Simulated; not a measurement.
# NaP, a composed functional: a self-consistent calculation at fixed positions

Program: an electronic-structure code (development build), plane waves with its own PAW datasets. The cell is a known structure type with other elements put in, at an estimated volume, with no exact symmetry. It was generated, and needn't be a real material.

## Input

Lengths are in Å, energies in eV and positions fractional. Keys for the starting density, mixing and convergence are left out.

```yaml
crystal:
  lattice:
    - [0.00210606, 2.69812912, 2.67554776]
    - [2.68353, 0.01115293, 2.66650089]
    - [2.68024931, 2.68580257, 0.01443262]
  atoms:
    - { symbol: Na, position: [0.980701, 0.012669, 0.005593] }
    - { symbol: P, position: [0.483701, 0.509704, 0.496309] }
kpoints:
  mp_grid: { grid: [6, 6, 6], shift: [0.5, 0.5, 0.0] }
magnetization:
  spin_polarized: false
scf:
  occupations: { method: fermi_dirac }
  lower_state_search: "off"
hamiltonian:
  pseudopotentials: { kind: paw }
  xc: { exchange: r2scan, correlation: pbesol }
basis:
  ecutwfc: 500
```

## Result

- Free energy: -2250.7292 eV per cell, -1125.3646 eV per atom (its zero depends on the PAW datasets)
- Energy extrapolated to zero smearing: -2250.6958 eV per cell
- Valence electrons: 14
- k-points at the start of the run: 108
- Spin: not polarised

Electrons near each atom are the smooth valence density's integral over a sphere (radii in Å: Na 1.40, P 1.39). The spheres may overlap, only waves up to 11 Å⁻¹ are summed, and the values aren't ionic charges.

| Atom | Electrons |
|---|---|
| Na 1 | 8.57 |
| P 2 | 4.12 |

Long-wave Fourier components of the smooth valence density, as the integral over the cell of the density times exp(-iG·r), in electrons:

| h k l | d, Å | Re | Im |
|---|---|---|---|
| 1 1 1 | 3.102 | 4.91 | -0.08 |
| 1 0 0 | 3.099 | 4.86 | 0.63 |
| 0 1 0 | 3.084 | 4.89 | -0.42 |
| 0 0 1 | 3.079 | 4.91 | -0.28 |
| 1 0 1 | 2.686 | 7.56 | 0.70 |
| 0 1 1 | 2.681 | 7.54 | -0.77 |
| 1 1 0 | 2.664 | 7.54 | 0.31 |
| 2 1 1 | 1.900 | 5.25 | 0.68 |
| 1 -1 0 | 1.898 | 5.18 | 1.05 |
| 1 1 2 | 1.897 | 5.28 | -0.13 |
| 1 2 1 | 1.891 | 5.26 | -0.37 |
| 1 0 -1 | 1.888 | 5.20 | 0.81 |
| 0 1 -1 | 1.883 | 5.25 | -0.24 |
| 2 1 2 | 1.622 | 4.50 | 0.43 |

This state isn't known to be the ground state.
